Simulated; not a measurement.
# DySi2, r2SCAN: a self-consistent calculation at fixed positions

Program: an electronic-structure code (development build), plane waves with its own PAW datasets. The cell is a known structure type with other elements put in, at an estimated volume. It was generated, and needn't be a real material.

## Input

Lengths are in Å, energies in eV and positions fractional. Keys for the starting density, mixing and convergence are left out.

```yaml
crystal:
  lattice:
    - [3.858783, 0.0, 0.0]
    - [-1.929392, 3.341807, 0.0]
    - [0.0, 0.0, 4.171113]
  atoms:
    - { symbol: Dy, position: [0.0, 0.0, 0.0] }
    - { symbol: Si, position: [0.3333, 0.6667, 0.5] }
    - { symbol: Si, position: [0.6666, 0.3333, 0.5] }
kpoints:
  mp_grid: { grid: [5, 5, 4], shift: [0.0, 0.0, 0.5] }
magnetization:
  spin_polarized: false
scf:
  occupations: { method: fermi_dirac }
  lower_state_search: standard
hamiltonian:
  pseudopotentials: { kind: paw }
  xc: r2scan
basis:
  ecutwfc: 500
```

## Result

- Free energy: -11893.3382 eV per cell, -3964.4461 eV per atom (its zero depends on the PAW datasets)
- Energy extrapolated to zero smearing: -11893.2016 eV per cell
- Valence electrons: 28
- k-points at the start of the run: 50 (the crystal's symmetry wasn't imposed)
- Spin: not polarised

Electrons near each atom are the smooth valence density's integral over a sphere (radii in Å: Dy 1.40, Si 1.40). The spheres may overlap, only waves up to 11 Å⁻¹ are summed, and the values aren't ionic charges.

| Atom | Electrons |
|---|---|
| Dy 1 | 17.96 |
| Si 2 | 3.91 |
| Si 3 | 3.91 |

Long-wave Fourier components of the smooth valence density, as the integral over the cell of the density times exp(-iG·r), in electrons:

| h k l | d, Å | Re | Im |
|---|---|---|---|
| 0 0 1 | 4.171 | 11.1 | 0.00 |
| 0 1 0 | 3.342 | 12.1 | 0.00 |
| 1 -1 0 | 3.342 | 12.1 | 0.00 |
| 1 0 0 | 3.342 | 12.1 | 0.00 |
| 0 1 1 | 2.608 | 12.0 | 0.00 |
| 0 1 -1 | 2.608 | 12.0 | 0.00 |
| 1 -1 1 | 2.608 | 12.0 | 0.00 |
| 1 -1 -1 | 2.608 | 12.0 | 0.00 |
| 1 0 1 | 2.608 | 12.0 | 0.00 |
| 1 0 -1 | 2.608 | 12.0 | 0.00 |
| 0 0 2 | 2.086 | 9.21 | 0.00 |
| 1 -2 0 | 1.929 | 8.14 | 0.00 |
| 1 1 0 | 1.929 | 8.14 | 0.00 |
| 2 -1 0 | 1.929 | 8.14 | 0.00 |

This state isn't known to be the ground state. Spin polarisation was switched off, and a magnetic state may lie much lower.
